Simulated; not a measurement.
# NbRb2Cl6, a composed functional: a self-consistent calculation at fixed positions

Program: an electronic-structure code (development build), plane waves with its own PAW datasets. The cell is a known structure type with other elements put in, at an estimated volume. It was generated, and needn't be a real material.

## Input

Lengths are in Å, energies in eV and positions fractional. Keys for the starting density, mixing and convergence are left out.

```yaml
crystal:
  lattice:
    - [0.0, 5.029446, 5.029446]
    - [5.029446, 0.0, 5.029446]
    - [5.029446, 5.029446, 0.0]
  atoms:
    - { symbol: Nb, position: [0.0, 0.0, 0.0] }
    - { symbol: Rb, position: [0.25, 0.25, 0.25] }
    - { symbol: Rb, position: [0.75, 0.75, 0.75] }
    - { symbol: Cl, position: [0.237, 0.763, 0.763] }
    - { symbol: Cl, position: [0.763, 0.237, 0.763] }
    - { symbol: Cl, position: [0.763, 0.237, 0.237] }
    - { symbol: Cl, position: [0.237, 0.763, 0.237] }
    - { symbol: Cl, position: [0.763, 0.763, 0.237] }
    - { symbol: Cl, position: [0.237, 0.237, 0.763] }
kpoints:
  mp_grid: { grid: [3, 3, 3], shift: [0.0, 0.0, 0.0] }
magnetization:
  spin_polarized: false
scf:
  occupations: { method: fermi_dirac }
  lower_state_search: "off"
hamiltonian:
  pseudopotentials: { kind: paw }
  xc: { exchange: r2scan, correlation: pbe }
basis:
  ecutwfc: 500
```

## Result

- Free energy: -17637.6050 eV per cell, -1959.7339 eV per atom (its zero depends on the PAW datasets)
- Energy extrapolated to zero smearing: -17637.4929 eV per cell
- Valence electrons: 73
- k-points at the start of the run: 4
- Spin: not polarised

Electrons near each atom are the smooth valence density's integral over a sphere (radii in Å: Nb 1.40, Rb 1.40, Cl 1.28). The spheres may overlap, only waves up to 11 Å⁻¹ are summed, and the values aren't ionic charges.

| Atom | Electrons |
|---|---|
| Nb 1 | 11.34 |
| Rb 2 | 7.45 |
| Rb 3 | 7.45 |
| Cl 4 | 6.30 |
| Cl 5 | 6.30 |
| Cl 6 | 6.30 |
| Cl 7 | 6.30 |
| Cl 8 | 6.30 |
| Cl 9 | 6.30 |

Long-wave Fourier components of the smooth valence density, as its integral over the cell times exp(-iG·r), in electrons:

| h k l | d, Å | Re | Im |
|---|---|---|---|
| 0 0 1 | 5.808 | 13.3 | 0.00 |
| 0 1 0 | 5.808 | 13.3 | 0.00 |
| 1 0 0 | 5.808 | 13.3 | 0.00 |
| 1 1 1 | 5.808 | 13.3 | 0.00 |
| 0 1 1 | 5.029 | 8.08 | 0.00 |
| 1 0 1 | 5.029 | 8.08 | 0.00 |
| 1 1 0 | 5.029 | 8.08 | 0.00 |
| 0 1 -1 | 3.556 | 9.39 | 0.00 |
| 1 0 -1 | 3.556 | 9.39 | 0.00 |
| 1 1 2 | 3.556 | 9.39 | 0.00 |
| 1 2 1 | 3.556 | 9.39 | 0.00 |
| 1 -1 0 | 3.556 | 9.39 | 0.00 |
| 2 1 1 | 3.556 | 9.39 | 0.00 |
| 0 1 2 | 3.033 | 6.11 | 0.00 |

This state isn't known to be the ground state.
